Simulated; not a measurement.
# SmSi2Cu2, PBE: a self-consistent calculation at fixed positions

Program: an electronic-structure code (development build), plane waves with its own PAW datasets. The cell is a known structure type with other elements put in, at an estimated volume. It was generated, and needn't be a real material.

## Input

Lengths are in Å, energies in eV and positions fractional. Keys for the starting density, mixing and convergence are left out.

```yaml
crystal:
  lattice:
    - [0.0, 4.11855049, 0.0]
    - [4.11855049, 0.0, 0.0]
    - [2.05927574, 2.05927574, -4.76931307]
  atoms:
    - { symbol: Sm, position: [0.0, 0.0, 0.0] }
    - { symbol: Si, position: [0.375, 0.375, 0.25] }
    - { symbol: Si, position: [0.625, 0.625, 0.75] }
    - { symbol: Cu, position: [0.75, 0.25, 0.5] }
    - { symbol: Cu, position: [0.25, 0.75, 0.5] }
kpoints:
  mp_grid: { grid: [5, 5, 4], shift: [0.0, 0.0, 0.5] }
magnetization:
  spin_polarized: false
scf:
  occupations: { method: fermi_dirac }
hamiltonian:
  pseudopotentials: { kind: paw }
  xc: pbe
basis:
  ecutwfc: 420
```

## Result

- Free energy: -22764.8734 eV per cell, -4552.9747 eV per atom (its zero depends on the PAW datasets)
- Energy extrapolated to zero smearing: -22764.4781 eV per cell
- Valence electrons: 62
- k-points at the start of the run: 30
- Spin: not polarised

Electrons near each atom are the smooth valence density's integral over a sphere (radii in Å: Sm 1.40, Si 1.40, Cu 1.40). The spheres may overlap, only waves up to 11 Å⁻¹ are summed, and the values aren't ionic charges.

| Atom | Electrons |
|---|---|
| Sm 1 | 13.79 |
| Si 2 | 3.58 |
| Si 3 | 3.58 |
| Cu 4 | 18.83 |
| Cu 5 | 18.83 |

Long-wave Fourier components of the smooth valence density, as its integral over the cell times exp(-iG·r), in electrons:

| h k l | d, Å | Re | Im |
|---|---|---|---|
| 0 0 1 | 4.769 | -21.7 | 0.00 |
| 0 1 0 | 3.781 | 7.93 | 0.00 |
| 0 1 1 | 3.781 | 7.93 | 0.00 |
| 1 0 0 | 3.781 | 7.93 | 0.00 |
| 1 0 1 | 3.781 | 7.93 | 0.00 |
| 1 1 1 | 2.912 | -18.4 | 0.00 |
| 1 -1 0 | 2.912 | -18.4 | 0.00 |
| 0 1 2 | 2.517 | 7.89 | 0.00 |
| 0 1 -1 | 2.517 | 7.89 | 0.00 |
| 1 0 2 | 2.517 | 7.89 | 0.00 |
| 1 0 -1 | 2.517 | 7.89 | 0.00 |
| 1 1 2 | 2.486 | 33.3 | 0.00 |
| 1 -1 1 | 2.486 | 33.3 | 0.00 |
| 1 -1 -1 | 2.486 | 33.3 | 0.00 |

This state isn't known to be the ground state.
